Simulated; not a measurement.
# Co2F4, PBE +U: a self-consistent calculation at fixed positions

Program: an electronic-structure code (development build), plane waves with its own PAW datasets. The cell matches entry 9007537 of the Crystallography Open Database, at 1.045 times its volume per atom.

## Input

Lengths are in Å, energies in eV and positions fractional. Keys for the starting density, mixing and convergence are left out.

```yaml
crystal:
  lattice:
    - [4.76487, 0.0, 0.0]
    - [0.0, 4.76487, 0.0]
    - [0.0, 0.0, 3.224411]
  atoms:
    - { symbol: Co, position: [0.0, 0.0, 0.0], spin: 3, spin_axis: [0.22281, -0.90397, 0.36497] }
    - { symbol: Co, position: [0.5, 0.5, 0.5], spin: 3, spin_axis: [0.42461, 0.66008, -0.61968] }
    - { symbol: F, position: [0.3052, 0.3052, 0.0] }
    - { symbol: F, position: [0.1948, 0.8052, 0.5] }
    - { symbol: F, position: [0.6948, 0.6948, 0.0] }
    - { symbol: F, position: [0.8052, 0.1948, 0.5] }
kpoints:
  mp_grid: { grid: [4, 4, 6], shift: [0.0, 0.0, 0.0] }
magnetization:
  noncollinear: true
  spin_orbit: false
scf:
  occupations: { method: fermi_dirac }
hamiltonian:
  pseudopotentials: { kind: paw }
  xc: pbe
  hubbard:
    projectors: all-electron-ortho-atomic
    sites: [{ species: Co, l: d, u_eff: 1.6 }]
basis:
  ecutwfc: 420
```

## Result

- Free energy: -13484.5410 eV per cell, -2247.4235 eV per atom (its zero depends on the PAW datasets)
- Energy extrapolated to zero smearing: -13484.5409 eV per cell
- Valence electrons: 62
- k-points at the start of the run: 52
- Spin: spinor wavefunctions
- Total spin moment of the cell: about (0.0, 0.0, 0.0) μB

Electrons near each atom are the smooth valence density's integral over a sphere (radii in Å: Co 1.39, F 0.96). The spheres may overlap, only waves up to 11 Å⁻¹ are summed, and the values aren't ionic charges. The spin moments are the program's own, under a smooth weight round each atom that overlaps its neighbours', so an atom can show some of a neighbour's spin and they needn't add up to the total.

| Atom | Electrons | Spin moment (x, y, z), μB |
|---|---|---|
| Co 1 | 16.31 | -0.28, -2.19, 1.38 |
| Co 2 | 16.31 | 0.28, 2.19, -1.38 |
| F 3 | 6.73 | 0.01, 0.07, -0.04 |
| F 4 | 6.73 | -0.01, -0.07, 0.04 |
| F 5 | 6.73 | 0.01, 0.07, -0.04 |
| F 6 | 6.73 | -0.01, -0.07, 0.04 |

Eigenvalues of the Hubbard occupation matrices (spin and orbital together):

- Co 1 3d: 0.04 0.10 0.12 0.99 1.00 1.00 1.00 1.00 1.00 1.00
- Co 2 3d: 0.04 0.10 0.12 0.99 1.00 1.00 1.00 1.00 1.00 1.00

Long-wave Fourier components of the smooth valence density, as its integral over the cell times exp(-iG·r), in electrons:

| h k l | d, Å | Re | Im |
|---|---|---|---|
| 1 1 0 | 3.369 | 28.7 | 0.00 |
| 1 -1 0 | 3.369 | 28.7 | 0.00 |
| 0 1 1 | 2.670 | 16.4 | 0.00 |
| 0 1 -1 | 2.670 | 16.4 | 0.00 |
| 1 0 1 | 2.670 | 16.4 | 0.00 |
| 1 0 -1 | 2.670 | 16.4 | 0.00 |
| 0 2 0 | 2.382 | 7.46 | 0.00 |
| 2 0 0 | 2.382 | 7.46 | 0.00 |
| 1 1 1 | 2.329 | -16.3 | 0.00 |
| 1 1 -1 | 2.329 | -16.3 | 0.00 |
| 1 -1 1 | 2.329 | 16.3 | 0.00 |
| 1 -1 -1 | 2.329 | 16.3 | 0.00 |
| 1 2 0 | 2.131 | 10.2 | 0.00 |
| 1 -2 0 | 2.131 | -10.2 | 0.00 |

This state isn't known to be the ground state.
